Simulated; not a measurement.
# RbF3V, HSE06: a self-consistent calculation at fixed positions

Program: an electronic-structure code (development build), plane waves with its own PAW datasets. The cell matches entry 4344528 of the Crystallography Open Database, at 1.021 times its volume per atom.

## Input

Lengths are in Å, energies in eV and positions fractional. Keys for the starting density, mixing and convergence are left out.

```yaml
crystal:
  lattice:
    - [4.211286, 0.0, 0.0]
    - [0.0, 4.211286, 0.0]
    - [0.0, 0.0, 4.211286]
  atoms:
    - { symbol: Rb, position: [0.0, 0.0, 0.0] }
    - { symbol: F, position: [0.5, 0.5, 0.0] }
    - { symbol: F, position: [0.0, 0.5, 0.5] }
    - { symbol: F, position: [0.5, 0.0, 0.5] }
    - { symbol: V, position: [0.5, 0.5, 0.5] }
kpoints:
  mp_grid: { grid: [3, 3, 3], shift: [0, 0, 0] }
magnetization:
  spin_polarized: false
scf:
  occupations: { method: fermi_dirac, width: 0.0123 }
hamiltonian:
  pseudopotentials: { kind: paw }
  xc: hse06
basis:
  ecutwfc: 420
```

## Result

The hybrid ran on the mesh above. Its free energy and density were then corrected to a 4×4×4 mesh, by adding the change that a PBE run showed between the two meshes.

- Free energy: -8608.0142 eV per cell, -1721.6028 eV per atom (its zero depends on the PAW datasets)
- Valence electrons: 43
- k-points at the start of the run: 4
- Spin: not polarised

Electrons near each atom are the smooth valence density's integral over a sphere (radii in Å: Rb 1.40, F 0.96, V 1.40). The spheres may overlap, only waves up to 11 Å⁻¹ are summed, and the values aren't ionic charges.

| Atom | Electrons |
|---|---|
| Rb 1 | 7.47 |
| F 2 | 6.75 |
| F 3 | 6.75 |
| F 4 | 6.75 |
| V 5 | 12.12 |

Long-wave Fourier components of the smooth valence density, as its integral over the cell times exp(-iG·r), in electrons:

| h k l | d, Å | Re | Im |
|---|---|---|---|
| 0 0 1 | 4.211 | -10.4 | 0.00 |
| 0 1 0 | 4.211 | -10.4 | 0.00 |
| 1 0 0 | 4.211 | -10.4 | 0.00 |
| 0 1 1 | 2.978 | 6.91 | 0.00 |
| 0 1 -1 | 2.978 | 6.91 | 0.00 |
| 1 0 1 | 2.978 | 6.91 | 0.00 |
| 1 0 -1 | 2.978 | 6.91 | 0.00 |
| 1 1 0 | 2.978 | 6.91 | 0.00 |
| 1 -1 0 | 2.978 | 6.91 | 0.00 |
| 1 1 1 | 2.431 | 10.3 | 0.00 |
| 1 1 -1 | 2.431 | 10.3 | 0.00 |
| 1 -1 1 | 2.431 | 10.3 | 0.00 |
| 1 -1 -1 | 2.431 | 10.3 | 0.00 |
| 0 0 2 | 2.106 | 20.9 | 0.00 |

This state isn't known to be the ground state.
